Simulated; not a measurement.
# Cr4VC4, PBE: a self-consistent calculation at fixed positions

Program: an electronic-structure code (development build), plane waves with its own PAW datasets. The cell is a crystal's, with a point defect. It was generated, and needn't be a real material.

## Input

Lengths are in Å, energies in eV and positions fractional. Keys for the starting density, mixing and convergence are left out.

```yaml
crystal:
  lattice:
    - [2.789501, -0.021263, 3.3e-05]
    - [1.429334, -4.508463, 0.070683]
    - [-8.0e-05, 0.106548, -7.166441]
  atoms:
    - { symbol: Cr, position: [0.159636, 0.709255, 0.921961] }
    - { symbol: Cr, position: [0.875083, 0.251456, 0.433153] }
    - { symbol: Cr, position: [0.855207, 0.268539, 0.092304] }
    - { symbol: Cr, position: [0.151244, 0.706726, 0.583136] }
    - { symbol: V, position: [0.600545, 0.819111, 0.249849] }
    - { symbol: C, position: [0.789675, 0.491025, 0.761814] }
    - { symbol: C, position: [0.266835, 0.497259, 0.236613] }
    - { symbol: C, position: [0.522451, 0.004322, 0.973335] }
    - { symbol: C, position: [0.493652, 0.99462, 0.488615] }
kpoints:
  mp_grid: { grid: [7, 4, 3], shift: [0.5, 0.0, 0.0] }
magnetization:
  spin_polarized: false
scf:
  occupations: { method: cold, width: 0.0814 }
  lower_state_search: "off"
hamiltonian:
  pseudopotentials: { kind: paw }
  xc: pbe
basis:
  ecutwfc: 420
```

## Result

- Free energy: -17424.8385 eV per cell, -1936.0932 eV per atom (its zero depends on the PAW datasets)
- Energy extrapolated to zero smearing: -17424.8401 eV per cell
- Valence electrons: 85
- k-points at the start of the run: 43
- Spin: not polarised

Electrons near each atom are the smooth valence density's integral over a sphere (radii in Å: Cr 1.40, V 1.40, C 1.06). The spheres may overlap, only waves up to 11 Å⁻¹ are summed, and the values aren't ionic charges.

| Atom | Electrons |
|---|---|
| Cr 1 | 14.35 |
| Cr 2 | 14.36 |
| Cr 3 | 14.41 |
| Cr 4 | 14.00 |
| V 5 | 13.28 |
| C 6 | 3.64 |
| C 7 | 3.99 |
| C 8 | 3.94 |
| C 9 | 4.25 |

Long-wave Fourier components of the smooth valence density, as its integral over the cell times exp(-iG·r), in electrons:

| h k l | d, Å | Re | Im |
|---|---|---|---|
| 0 0 1 | 7.164 | -0.26 | -11.3 |
| 0 1 0 | 4.496 | -2.91 | 8.50 |
| 0 1 -1 | 3.862 | 10.0 | 6.73 |
| 0 1 1 | 3.757 | -12.6 | -4.81 |
| 0 0 2 | 3.582 | 12.5 | -0.93 |
| 0 1 -2 | 2.844 | 3.49 | -9.71 |
| 0 1 2 | 2.761 | 0.90 | -5.11 |
| 1 1 0 | 2.676 | 12.5 | -2.60 |
| 1 0 0 | 2.653 | 11.0 | 3.26 |
| 1 1 -1 | 2.514 | 11.7 | -4.40 |
| 1 1 1 | 2.499 | -11.3 | 5.98 |
| 1 0 1 | 2.495 | 11.9 | 5.69 |
| 1 0 -1 | 2.480 | -14.2 | -5.37 |
| 0 0 3 | 2.388 | -4.08 | 7.72 |

This state isn't known to be the ground state.
